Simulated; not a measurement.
# Br2Rb4, a composed functional: a self-consistent calculation at fixed positions

Program: an electronic-structure code (development build), plane waves with its own PAW datasets. The cell is a crystal's, with a point defect. It was generated, and needn't be a real material.

## Input

Lengths are in Å, energies in eV and positions fractional. Keys for the starting density, mixing and convergence are left out.

```yaml
crystal:
  lattice:
    - [-0.018072, 5.665068, 0.255692]
    - [5.437909, -0.018072, -0.015985]
    - [2.735244, 2.418402, -8.808347]
  atoms:
    - { symbol: Br, position: [0.34058, 0.408338, 0.260287] }
    - { symbol: Br, position: [0.669099, 0.638809, 0.698407] }
    - { symbol: Rb, position: [0.156034, 0.158179, 0.687857] }
    - { symbol: Rb, position: [0.841955, 0.819818, 0.295171] }
    - { symbol: Rb, position: [0.510214, 0.039224, 0.001548] }
    - { symbol: Rb, position: [0.040757, 0.496654, 0.00371] }
kpoints:
  mp_grid: { grid: [3, 4, 2], shift: [0.5, 0.0, 0.5] }
magnetization:
  spin_polarized: false
scf:
  occupations: { method: cold, width: 0.0517 }
  lower_state_search: "off"
hamiltonian:
  pseudopotentials: { kind: paw }
  xc: { exchange: { rpbe: 0.5, rpw86: 0.5 }, correlation: lda }
total_charge: 2
basis:
  ecutwfc: 420
```

## Result

- Free energy: -19026.8279 eV per cell, -3171.1380 eV per atom (its zero depends on the PAW datasets)
- Energy extrapolated to zero smearing: -19026.8279 eV per cell
- Valence electrons: 48
- k-points at the start of the run: 12
- Spin: not polarised

Electrons near each atom are the smooth valence density's integral over a sphere (radii in Å: Br 1.40, Rb 1.40). The spheres may overlap, only waves up to 11 Å⁻¹ are summed, and the values aren't ionic charges.

| Atom | Electrons |
|---|---|
| Br 1 | 6.02 |
| Br 2 | 5.98 |
| Rb 3 | 7.39 |
| Rb 4 | 7.39 |
| Rb 5 | 7.41 |
| Rb 6 | 7.42 |

Long-wave Fourier components of the smooth valence density, as its integral over the cell times exp(-iG·r), in electrons:

| h k l | d, Å | Re | Im |
|---|---|---|---|
| 0 0 1 | 8.901 | 7.88 | -0.82 |
| 1 0 0 | 5.529 | 1.30 | -1.04 |
| 1 0 1 | 5.248 | -0.56 | -1.66 |
| 0 1 1 | 5.208 | 2.78 | -0.48 |
| 0 1 0 | 5.193 | -2.05 | -0.07 |
| 0 0 2 | 4.450 | -6.22 | -3.76 |
| 1 0 -1 | 4.289 | -2.79 | -1.90 |
| 0 1 2 | 4.020 | -2.17 | -2.21 |
| 0 1 -1 | 3.998 | -4.59 | -3.60 |
| 1 -1 0 | 3.929 | 8.30 | 0.79 |
| 1 0 2 | 3.918 | -4.08 | -0.77 |
| 1 1 1 | 3.905 | 8.71 | 4.08 |
| 1 -1 -1 | 3.687 | -16.6 | 0.69 |
| 1 1 0 | 3.656 | -16.1 | 2.69 |

This state isn't known to be the ground state.
